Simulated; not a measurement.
# MnFeLi2S4, r2SCAN: a self-consistent calculation at fixed positions

Program: an electronic-structure code (development build), plane waves with its own PAW datasets. The cell is a known structure type with other elements put in, at an estimated volume. It was generated, and needn't be a real material.

## Input

Lengths are in Å, energies in eV and positions fractional. Keys for the starting density, mixing and convergence are left out.

```yaml
crystal:
  lattice:
    - [4.18409204, 4.24675032, 0.0]
    - [4.18409204, -4.24675032, 0.0]
    - [4.19049297, 0.0, -4.21543908]
  atoms:
    - { symbol: Mn, position: [0.0054, 0.9946, 0.5] }
    - { symbol: Fe, position: [0.25505, 0.74495, 0.0] }
    - { symbol: Li, position: [0.7966, 0.2034, 0.0] }
    - { symbol: Li, position: [0.5373, 0.4627, 0.5] }
    - { symbol: S, position: [0.6156, 0.8502, 0.9741] }
    - { symbol: S, position: [0.1498, 0.3844, 0.0259] }
    - { symbol: S, position: [0.3335, 0.0803, 0.5618] }
    - { symbol: S, position: [0.9197, 0.6665, 0.4382] }
kpoints:
  mp_grid: { grid: [4, 4, 4], shift: [0.0, 0.0, 0.0] }
magnetization:
  spin_polarized: true
scf:
  occupations: { method: gaussian, width: 0.0127 }
hamiltonian:
  pseudopotentials: { kind: paw }
  xc: r2scan
basis:
  ecutwfc: 500
```

## Result

- Free energy: -12430.7735 eV per cell, -1553.8467 eV per atom (its zero depends on the PAW datasets)
- Energy extrapolated to zero smearing: -12430.7733 eV per cell
- Valence electrons: 61
- k-points at the start of the run: 24
- Spin: collinear
- Total spin moment of the cell: about 0.5 μB

Electrons near each atom are the smooth valence density's integral over a sphere (radii in Å: Mn 1.40, Fe 1.40, Li 1.40, S 1.32). The spheres may overlap, only waves up to 11 Å⁻¹ are summed, and the values aren't ionic charges. The spin moments are the program's own, from other spheres that don't overlap.

| Atom | Electrons | Spin moment, μB |
|---|---|---|
| Mn 1 | 14.56 | -3.34 |
| Fe 2 | 16.13 | 3.17 |
| Li 3 | 2.57 | 0.02 |
| Li 4 | 2.82 | 0.00 |
| S 5 | 5.52 | 0.11 |
| S 6 | 5.52 | 0.11 |
| S 7 | 5.52 | 0.11 |
| S 8 | 5.52 | 0.11 |

Long-wave Fourier components of the smooth valence density, as its integral over the cell times exp(-iG·r), in electrons:

| h k l | d, Å | Re | Im |
|---|---|---|---|
| 0 1 1 | 4.870 | -11.2 | 14.0 |
| 1 0 1 | 4.870 | -11.2 | -14.0 |
| 0 1 0 | 4.865 | 11.6 | 13.8 |
| 1 0 0 | 4.865 | 11.6 | -13.8 |
| 1 -1 0 | 4.247 | -0.24 | 0.18 |
| 0 0 1 | 4.215 | 1.52 | 0.00 |
| 1 1 1 | 4.184 | 1.48 | 0.00 |
| 1 -1 1 | 2.992 | -24.1 | 13.4 |
| 1 -1 -1 | 2.992 | -24.1 | 13.4 |
| 0 2 1 | 2.981 | -25.2 | 6.84 |
| 2 0 1 | 2.981 | -25.2 | -6.84 |
| 1 1 2 | 2.972 | 15.5 | 0.00 |
| 1 1 0 | 2.967 | 15.5 | 0.00 |
| 1 -2 -1 | 2.556 | -7.99 | 7.78 |

This state isn't known to be the ground state.
